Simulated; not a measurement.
# SeY, a composed functional: a self-consistent calculation at fixed positions

Program: an electronic-structure code (development build), plane waves with its own PAW datasets. The cell matches entry 1527462 of the Crystallography Open Database, at 1.040 times its volume per atom.

## Input

Lengths are in Å, energies in eV and positions fractional. Keys for the starting density, mixing and convergence are left out.

```yaml
crystal:
  lattice:
    - [0.0, 2.91276656, 2.91276656]
    - [2.91276656, 0.0, 2.91276656]
    - [2.91276656, 2.91276656, 0.0]
  atoms:
    - { symbol: Se, position: [0.5, 0.5, 0.5] }
    - { symbol: "Y", position: [0.0, 0.0, 0.0] }
kpoints:
  mp_grid: { grid: [5, 5, 5], shift: [0.0, 0.0, 0.0] }
magnetization:
  spin_polarized: false
scf:
  occupations: { method: cold, width: 0.0969 }
  lower_state_search: "off"
hamiltonian:
  pseudopotentials: { kind: paw }
  xc: { exchange: slater, correlation: lda }
basis:
  ecutwfc: 420
```

## Result

- Free energy: -9132.5514 eV per cell, -4566.2757 eV per atom (its zero depends on the PAW datasets)
- Energy extrapolated to zero smearing: -9132.5494 eV per cell
- Valence electrons: 27
- k-points at the start of the run: 10
- Spin: not polarised

Electrons near each atom are the smooth valence density's integral over a sphere (radii in Å: Se 1.40, Y 1.40). The spheres may overlap, only waves up to 11 Å⁻¹ are summed, and the values aren't ionic charges.

| Atom | Electrons |
|---|---|
| Se 1 | 15.20 |
| Y 2 | 8.92 |

Long-wave Fourier components of the smooth valence density, as its integral over the cell times exp(-iG·r), in electrons:

| h k l | d, Å | Re | Im |
|---|---|---|---|
| 0 1 0 | 3.363 | -5.79 | 0.00 |
| 1 0 0 | 3.363 | -5.79 | 0.00 |
| 0 0 1 | 3.363 | -5.79 | 0.00 |
| 1 1 1 | 3.363 | -5.79 | 0.00 |
| 0 1 1 | 2.913 | 15.7 | 0.00 |
| 1 0 1 | 2.913 | 15.7 | 0.00 |
| 1 1 0 | 2.913 | 15.7 | 0.00 |
| 1 -1 0 | 2.060 | 11.0 | 0.00 |
| 0 1 -1 | 2.060 | 11.0 | 0.00 |
| 1 0 -1 | 2.060 | 11.0 | 0.00 |
| 1 2 1 | 2.060 | 11.0 | 0.00 |
| 2 1 1 | 2.060 | 11.0 | 0.00 |
| 1 1 2 | 2.060 | 11.0 | 0.00 |
| 1 -1 1 | 1.756 | -4.63 | 0.00 |

This state isn't known to be the ground state.
